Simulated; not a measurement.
# W2O8Pb2, PBE: a self-consistent calculation at fixed positions

Program: an electronic-structure code (development build), plane waves with its own PAW datasets. The cell matches entry 1527935 of the Crystallography Open Database, at 0.998 times its volume per atom.

## Input

Lengths are in Å, energies in eV and positions fractional. Keys for the starting density, mixing and convergence are left out.

```yaml
crystal:
  lattice:
    - [0.0, 5.496384, 0.0]
    - [5.496384, 0.0, 0.0]
    - [2.748192, 2.748192, -6.056016]
  atoms:
    - { symbol: W, position: [0.375, 0.125, 0.75] }
    - { symbol: W, position: [0.625, 0.875, 0.25] }
    - { symbol: O, position: [0.79, 0.61, 0.222] }
    - { symbol: O, position: [0.11, 0.988, 0.722] }
    - { symbol: O, position: [0.488, 0.168, 0.222] }
    - { symbol: O, position: [0.668, 0.29, 0.722] }
    - { symbol: O, position: [0.21, 0.39, 0.778] }
    - { symbol: O, position: [0.89, 0.012, 0.278] }
    - { symbol: O, position: [0.512, 0.832, 0.778] }
    - { symbol: O, position: [0.332, 0.71, 0.278] }
    - { symbol: Pb, position: [0.875, 0.625, 0.75] }
    - { symbol: Pb, position: [0.125, 0.375, 0.25] }
kpoints:
  mp_grid: { grid: [4, 4, 3], shift: [0.0, 0.0, 0.5] }
magnetization:
  spin_polarized: false
scf:
  occupations: { method: fermi_dirac }
  lower_state_search: "off"
hamiltonian:
  pseudopotentials: { kind: paw }
  xc: pbe
basis:
  ecutwfc: 420
```

## Result

- Free energy: -49112.9045 eV per cell, -4092.7420 eV per atom (its zero depends on the PAW datasets)
- Energy extrapolated to zero smearing: -49112.8006 eV per cell
- Valence electrons: 104
- k-points at the start of the run: 26
- Spin: not polarised

Electrons near each atom are the smooth valence density's integral over a sphere (radii in Å: W 1.40, O 0.95, Pb 1.40). The spheres may overlap, only waves up to 11 Å⁻¹ are summed, and the values aren't ionic charges.

| Atom | Electrons |
|---|---|
| W 1 | 14.42 |
| W 2 | 14.42 |
| O 3 | 5.80 |
| O 4 | 5.80 |
| O 5 | 5.80 |
| O 6 | 5.80 |
| O 7 | 5.80 |
| O 8 | 5.80 |
| O 9 | 5.80 |
| O 10 | 5.80 |
| Pb 11 | 11.91 |
| Pb 12 | 11.91 |

Long-wave Fourier components of the smooth valence density, as its integral over the cell times exp(-iG·r), in electrons:

| h k l | d, Å | Re | Im |
|---|---|---|---|
| 0 1 0 | 5.005 | 4.97 | 0.00 |
| 0 1 1 | 5.005 | 4.97 | 0.00 |
| 1 0 0 | 5.005 | -4.97 | 0.00 |
| 1 0 1 | 5.005 | 4.97 | 0.00 |
| 1 1 0 | 3.271 | -27.7 | 0.00 |
| 1 1 2 | 3.271 | 27.7 | 0.00 |
| 1 -1 1 | 3.271 | 27.7 | 0.00 |
| 1 -1 -1 | 3.271 | -27.7 | 0.00 |
| 0 1 2 | 3.254 | -7.55 | 0.00 |
| 0 1 -1 | 3.254 | -7.55 | 0.00 |
| 1 0 2 | 3.254 | 7.55 | 0.00 |
| 1 0 -1 | 3.254 | -7.55 | 0.00 |
| 0 0 2 | 3.028 | -64.1 | 0.00 |
| 0 2 1 | 2.748 | 5.17 | 0.00 |

This state isn't known to be the ground state.
